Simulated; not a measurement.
# Ho2Cs2Se6Zn2, PBE: a self-consistent calculation at fixed positions

Program: an electronic-structure code (development build), plane waves with its own PAW datasets. The cell is a slab in vacuum. It was generated, and needn't be a real material.

## Input

Lengths are in Å, energies in eV and positions fractional. Keys for the starting density, mixing and convergence are left out.

```yaml
crystal:
  lattice:
    - [10.976997, 0.0, 0.0]
    - [-0.064847, -8.175338, 0.0]
    - [0.0, 0.0, 13.140751]
  atoms:
    - { symbol: Ho, position: [0.017049, 0.079169, 0.213785] }
    - { symbol: Ho, position: [0.493609, 0.082998, 0.200926] }
    - { symbol: Cs, position: [0.753338, 0.557223, 0.134465] }
    - { symbol: Cs, position: [0.256071, 0.585242, 0.295762] }
    - { symbol: Se, position: [0.936994, 0.246016, 0.012582] }
    - { symbol: Se, position: [0.446818, 0.807739, 0.091326] }
    - { symbol: Se, position: [0.058784, 0.797742, 0.093837] }
    - { symbol: Se, position: [0.556812, 0.226909, 0.015847] }
    - { symbol: Se, position: [0.755032, 0.002654, 0.241964] }
    - { symbol: Se, position: [0.240818, 0.201978, 0.193555] }
    - { symbol: Zn, position: [0.740869, 0.114963, 0.04799] }
    - { symbol: Zn, position: [0.251839, 0.951323, 0.053698] }
kpoints:
  mp_grid: { grid: [2, 3, 1], shift: [0.5, 0.5, 0.0] }
magnetization:
  spin_polarized: false
scf:
  occupations: { method: fermi_dirac }
  lower_state_search: "off"
hamiltonian:
  pseudopotentials: { kind: paw }
  xc: pbe
basis:
  ecutwfc: 420
```

## Result

- Free energy: -73437.6589 eV per cell, -6119.8049 eV per atom (its zero depends on the PAW datasets)
- Energy extrapolated to zero smearing: -73436.8550 eV per cell
- Valence electrons: 180
- k-points at the start of the run: 3
- Spin: not polarised

Electrons near each atom are the smooth valence density's integral over a sphere (radii in Å: Ho 1.40, Cs 1.40, Se 1.40, Zn 1.40). The spheres may overlap, only waves up to 11 Å⁻¹ are summed, and the values aren't ionic charges.

| Atom | Electrons |
|---|---|
| Ho 1 | 18.89 |
| Ho 2 | 18.89 |
| Cs 3 | 6.68 |
| Cs 4 | 6.67 |
| Se 5 | 14.86 |
| Se 6 | 14.96 |
| Se 7 | 14.92 |
| Se 8 | 15.01 |
| Se 9 | 14.95 |
| Se 10 | 15.05 |
| Zn 11 | 11.25 |
| Zn 12 | 10.98 |

Long-wave Fourier components of the smooth valence density, as its integral over the cell times exp(-iG·r), in electrons:

| h k l | d, Å | Re | Im |
|---|---|---|---|
| 0 0 1 | 13.141 | 100 | -111 |
| 1 0 0 | 10.977 | -0.02 | -2.06 |
| 1 0 1 | 8.424 | -10.8 | 3.22 |
| 1 0 -1 | 8.424 | 6.37 | 5.25 |
| 0 1 0 | 8.175 | 71.8 | -32.8 |
| 0 1 1 | 6.942 | 22.4 | -70.7 |
| 0 1 -1 | 6.942 | 50.7 | 32.6 |
| 1 -1 0 | 6.582 | -19.0 | 2.95 |
| 0 0 2 | 6.570 | -6.35 | -78.8 |
| 1 1 0 | 6.532 | 14.6 | 3.10 |
| 1 -1 1 | 5.885 | -18.6 | -15.3 |
| 1 -1 -1 | 5.885 | -31.2 | -7.84 |
| 1 1 1 | 5.849 | 22.9 | -6.85 |
| 1 1 -1 | 5.849 | 10.3 | -12.4 |

This state isn't known to be the ground state.
